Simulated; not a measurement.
# Lu3Re2NiAl3, r2SCAN: a self-consistent calculation at fixed positions

Program: an electronic-structure code (development build), plane waves with its own PAW datasets. The cell is a known structure type with other elements put in, at an estimated volume. It was generated, and needn't be a real material.

## Input

Lengths are in Å, energies in eV and positions fractional. Keys for the starting density, mixing and convergence are left out.

```yaml
crystal:
  lattice:
    - [6.73775, 0.0, 0.0]
    - [-3.368875, 5.835063, 0.0]
    - [0.0, 0.0, 4.088383]
  atoms:
    - { symbol: Lu, position: [0.0, 0.40859, 0.5] }
    - { symbol: Lu, position: [0.40859, 0.0, 0.5] }
    - { symbol: Lu, position: [0.59141, 0.59141, 0.5] }
    - { symbol: Re, position: [0.6667, 0.3333, 0.0] }
    - { symbol: Re, position: [0.3333, 0.6667, 0.0] }
    - { symbol: Ni, position: [0.0, 0.0, 0.5] }
    - { symbol: Al, position: [0.7666, 0.0, 0.0] }
    - { symbol: Al, position: [0.2334, 0.2334, 0.0] }
    - { symbol: Al, position: [0.0, 0.7666, 0.0] }
kpoints:
  mp_grid: { grid: [3, 3, 5], shift: [0.0, 0.0, 0.0] }
magnetization:
  spin_polarized: false
scf:
  occupations: { method: cold, width: 0.1539 }
  lower_state_search: "off"
hamiltonian:
  pseudopotentials: { kind: paw }
  xc: r2scan
basis:
  ecutwfc: 500
```

## Result

- Free energy: -73462.0955 eV per cell, -8162.4551 eV per atom (its zero depends on the PAW datasets)
- Energy extrapolated to zero smearing: -73462.0940 eV per cell
- Valence electrons: 132
- k-points at the start of the run: 12
- Spin: not polarised

Electrons near each atom are the smooth valence density's integral over a sphere (radii in Å: Lu 1.40, Re 1.40, Ni 1.38, Al 1.40). The spheres may overlap, only waves up to 11 Å⁻¹ are summed, and the values aren't ionic charges.

| Atom | Electrons |
|---|---|
| Lu 1 | 23.05 |
| Lu 2 | 23.05 |
| Lu 3 | 23.05 |
| Re 4 | 13.80 |
| Re 5 | 13.80 |
| Ni 6 | 17.89 |
| Al 7 | 2.36 |
| Al 8 | 2.36 |
| Al 9 | 2.36 |

Long-wave Fourier components of the smooth valence density, as its integral over the cell times exp(-iG·r), in electrons:

| h k l | d, Å | Re | Im |
|---|---|---|---|
| 0 1 0 | 5.835 | -8.79 | 0.00 |
| 1 0 0 | 5.835 | -8.79 | 0.00 |
| 1 -1 0 | 5.835 | -8.80 | 0.00 |
| 0 0 1 | 4.088 | -49.9 | 0.00 |
| 1 1 0 | 3.369 | 9.18 | -35.3 |
| 1 -2 0 | 3.369 | 9.18 | -35.3 |
| 2 -1 0 | 3.369 | 9.18 | 35.3 |
| 0 1 1 | 3.348 | -10.3 | 0.00 |
| 0 1 -1 | 3.348 | -10.3 | 0.00 |
| 1 0 1 | 3.348 | -10.3 | 0.00 |
| 1 0 -1 | 3.348 | -10.3 | 0.00 |
| 1 -1 1 | 3.348 | -10.3 | 0.00 |
| 1 -1 -1 | 3.348 | -10.3 | 0.00 |
| 0 2 0 | 2.917 | 35.7 | 0.00 |

This state isn't known to be the ground state.
